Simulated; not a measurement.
# C4Zr2Cu2, PBE: a self-consistent calculation at fixed positions

Program: an electronic-structure code (development build), plane waves with its own PAW datasets. The cell is disordered. It was generated, and needn't be a real material.

## Input

Lengths are in Å, energies in eV and positions fractional. Keys for the starting density, mixing and convergence are left out.

```yaml
crystal:
  lattice:
    - [4.531039, 0.10794, -0.712371]
    - [-0.431675, 4.935692, -0.616256]
    - [0.78342, -0.931428, 5.711773]
  atoms:
    - { symbol: C, position: [0.673492, 0.513316, 0.686095] }
    - { symbol: C, position: [0.24226, 0.302653, 0.621589] }
    - { symbol: C, position: [0.595468, 0.677798, 0.133467] }
    - { symbol: C, position: [0.257916, 0.8772, 0.825055] }
    - { symbol: Zr, position: [0.495577, 0.200749, 0.21596] }
    - { symbol: Zr, position: [0.762232, 0.018165, 0.692036] }
    - { symbol: Cu, position: [0.038759, 0.546624, 0.973027] }
    - { symbol: Cu, position: [0.242343, 0.743769, 0.415559] }
kpoints:
  mp_grid: { grid: [4, 4, 3], shift: [0.0, 0.5, 0.5] }
magnetization:
  spin_polarized: false
scf:
  occupations: { method: methfessel_paxton, width: 0.0839 }
  lower_state_search: "off"
hamiltonian:
  pseudopotentials: { kind: paw }
  xc: pbe
basis:
  ecutwfc: 420
```

## Result

- Free energy: -22609.3128 eV per cell, -2826.1641 eV per atom (its zero depends on the PAW datasets)
- Energy extrapolated to zero smearing: -22609.3137 eV per cell
- Valence electrons: 78
- k-points at the start of the run: 24
- Spin: not polarised

Electrons near each atom are the smooth valence density's integral over a sphere (radii in Å: C 1.06, Zr 1.40, Cu 1.40). The spheres may overlap, only waves up to 11 Å⁻¹ are summed, and the values aren't ionic charges.

| Atom | Electrons |
|---|---|
| C 1 | 3.29 |
| C 2 | 3.22 |
| C 3 | 3.27 |
| C 4 | 3.33 |
| Zr 5 | 9.75 |
| Zr 6 | 9.79 |
| Cu 7 | 18.40 |
| Cu 8 | 18.39 |

Long-wave Fourier components of the smooth valence density, as its integral over the cell times exp(-iG·r), in electrons:

| h k l | d, Å | Re | Im |
|---|---|---|---|
| 0 0 1 | 5.585 | 0.83 | -0.24 |
| 0 1 0 | 4.772 | -8.90 | 14.9 |
| 1 0 0 | 4.581 | 5.16 | -14.3 |
| 0 1 -1 | 4.299 | -18.1 | -8.32 |
| 1 0 -1 | 3.608 | 22.2 | -2.09 |
| 1 0 1 | 3.479 | 0.71 | 17.8 |
| 1 -1 0 | 3.394 | -28.5 | -2.36 |
| 1 1 0 | 3.222 | 0.88 | 15.1 |
| 0 1 1 | 3.197 | -10.5 | -4.31 |
| 1 -1 1 | 3.163 | -11.5 | 2.14 |
| 1 1 -1 | 3.107 | -25.1 | 9.06 |
| 0 0 2 | 2.793 | 8.50 | 7.21 |
| 0 1 -2 | 2.791 | -0.64 | 19.2 |
| 1 -1 -1 | 2.693 | 3.38 | -8.71 |

This state isn't known to be the ground state.
